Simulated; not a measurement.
# Pd6Pb4As2, r2SCAN: a self-consistent calculation at fixed positions

Program: an electronic-structure code (development build), plane waves with its own PAW datasets. The cell is disordered. It was generated, and needn't be a real material.

## Input

Lengths are in Å, energies in eV and positions fractional. Keys for the starting density, mixing and convergence are left out.

```yaml
crystal:
  lattice:
    - [5.884295, 1.122452, 1.749103]
    - [0.319117, 6.802002, -0.375892]
    - [0.197066, -0.088682, 6.297125]
  atoms:
    - { symbol: Pd, position: [0.409344, 0.37829, 0.758033] }
    - { symbol: Pd, position: [0.79561, 0.311283, 0.376563] }
    - { symbol: Pb, position: [0.860251, 0.701561, 0.428919] }
    - { symbol: Pb, position: [0.434522, 0.433025, 0.196246] }
    - { symbol: Pb, position: [0.818754, 0.064935, 0.711199] }
    - { symbol: Pb, position: [0.851506, 0.475846, 0.800857] }
    - { symbol: As, position: [0.464661, 0.995024, 0.590695] }
    - { symbol: As, position: [0.494406, 0.810048, 0.933587] }
    - { symbol: Pd, position: [0.21023, 0.024794, 0.323924] }
    - { symbol: Pd, position: [0.10261, 0.15103, 0.953668] }
    - { symbol: Pd, position: [0.729639, 0.975941, 0.153273] }
    - { symbol: Pd, position: [0.226059, 0.717209, 0.594281] }
kpoints:
  mp_grid: { grid: [3, 3, 3], shift: [0.5, 0.0, 0.0] }
magnetization:
  spin_polarized: false
scf:
  occupations: { method: fermi_dirac }
  lower_state_search: "off"
hamiltonian:
  pseudopotentials: { kind: paw }
  xc: r2scan
basis:
  ecutwfc: 500
```

## Result

- Free energy: -99325.6932 eV per cell, -8277.1411 eV per atom (its zero depends on the PAW datasets)
- Energy extrapolated to zero smearing: -99325.6017 eV per cell
- Valence electrons: 194
- k-points at the start of the run: 14
- Spin: not polarised

Electrons near each atom are the smooth valence density's integral over a sphere (radii in Å: Pd 1.40, Pb 1.40, As 1.40). The spheres may overlap, only waves up to 11 Å⁻¹ are summed, and the values aren't ionic charges.

| Atom | Electrons |
|---|---|
| Pd 1 | 17.28 |
| Pd 2 | 17.35 |
| Pb 3 | 12.18 |
| Pb 4 | 12.00 |
| Pb 5 | 12.28 |
| Pb 6 | 12.16 |
| As 7 | 14.23 |
| As 8 | 14.03 |
| Pd 9 | 17.26 |
| Pd 10 | 17.30 |
| Pd 11 | 17.29 |
| Pd 12 | 17.28 |

Long-wave Fourier components of the smooth valence density, as its integral over the cell times exp(-iG·r), in electrons:

| h k l | d, Å | Re | Im |
|---|---|---|---|
| 0 1 0 | 6.604 | 23.7 | -10.8 |
| 0 0 1 | 5.936 | -11.4 | 9.71 |
| 1 0 0 | 5.764 | -9.48 | 2.28 |
| 1 0 1 | 5.048 | 5.66 | -6.34 |
| 1 1 0 | 4.977 | 10.4 | -10.5 |
| 0 1 -1 | 4.762 | 7.34 | 1.17 |
| 1 1 1 | 4.199 | -12.6 | -12.1 |
| 0 1 1 | 4.134 | 0.61 | -23.4 |
| 1 -1 0 | 3.901 | -3.05 | 5.21 |
| 1 -1 1 | 3.845 | 24.5 | 20.9 |
| 1 0 -1 | 3.587 | -16.6 | 9.51 |
| 1 1 -1 | 3.519 | -4.57 | -6.23 |
| 0 2 0 | 3.302 | 14.9 | 10.1 |
| 1 2 0 | 3.219 | -22.3 | -29.5 |

This state isn't known to be the ground state.
